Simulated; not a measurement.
# Ru2MgH6, PBE with spin-orbit coupling: a self-consistent calculation at fixed positions

Program: an electronic-structure code (development build), plane waves with its own PAW datasets. The cell is a known structure type with other elements put in, at an estimated volume. It was generated, and needn't be a real material.

## Input

Lengths are in Å, energies in eV and positions fractional. Keys for the starting density, mixing and convergence are left out.

```yaml
crystal:
  lattice:
    - [4.75627, 0.0, 0.0]
    - [-2.378135, 4.119053, 0.0]
    - [0.0, 0.0, 3.541903]
  atoms:
    - { symbol: Ru, position: [0.3333, 0.6667, 0.2641] }
    - { symbol: Ru, position: [0.6667, 0.3333, 0.7359] }
    - { symbol: Mg, position: [0.0, 0.0, 0.0] }
    - { symbol: H, position: [0.8221, 0.1779, 0.243] }
    - { symbol: H, position: [0.8221, 0.6442, 0.243] }
    - { symbol: H, position: [0.3558, 0.1779, 0.243] }
    - { symbol: H, position: [0.1779, 0.8221, 0.757] }
    - { symbol: H, position: [0.6442, 0.8221, 0.757] }
    - { symbol: H, position: [0.1779, 0.3558, 0.757] }
kpoints:
  mp_grid: { grid: [5, 5, 5], shift: [0.0, 0.0, 0.0] }
magnetization:
  noncollinear: true
  spin_orbit: true
scf:
  occupations: { method: fermi_dirac, width: 0.1243 }
hamiltonian:
  pseudopotentials: { kind: paw_fr }
  xc: pbe
basis:
  ecutwfc: 420
```

## Result

- Free energy: -13773.3625 eV per cell, -1530.3736 eV per atom (its zero depends on the PAW datasets)
- Energy extrapolated to zero smearing: -13773.2891 eV per cell
- Valence electrons: 48
- k-points at the start of the run: 39
- Spin: spinor wavefunctions, with every site's spin moment under 0.01 μB

Electrons near each atom are the smooth valence density's integral over a sphere (radii in Å: Ru 1.40, Mg 1.40, H 0.66). The spheres may overlap, only waves up to 11 Å⁻¹ are summed, and the values aren't ionic charges.

| Atom | Electrons |
|---|---|
| Ru 1 | 14.81 |
| Ru 2 | 14.81 |
| Mg 3 | 9.88 |
| H 4 | 0.61 |
| H 5 | 0.61 |
| H 6 | 0.61 |
| H 7 | 0.61 |
| H 8 | 0.61 |
| H 9 | 0.61 |

Long-wave Fourier components of the smooth valence density, as its integral over the cell times exp(-iG·r), in electrons:

| h k l | d, Å | Re | Im |
|---|---|---|---|
| 0 1 0 | 4.119 | -3.58 | 0.00 |
| 1 0 0 | 4.119 | -3.58 | 0.00 |
| 1 -1 0 | 4.119 | -3.60 | 0.00 |
| 0 0 1 | 3.542 | 5.92 | 0.00 |
| 0 1 1 | 2.686 | 21.3 | 0.00 |
| 0 1 -1 | 2.686 | -6.20 | 0.00 |
| 1 0 1 | 2.686 | -6.20 | 0.00 |
| 1 0 -1 | 2.686 | 21.3 | 0.00 |
| 1 -1 1 | 2.686 | 21.3 | 0.00 |
| 1 -1 -1 | 2.686 | -6.19 | 0.00 |
| 1 1 0 | 2.378 | 20.2 | 0.00 |
| 2 -1 0 | 2.378 | 20.2 | 0.00 |
| 1 -2 0 | 2.378 | 20.2 | 0.00 |
| 0 2 0 | 2.059 | -1.62 | 0.00 |

This state isn't known to be the ground state.
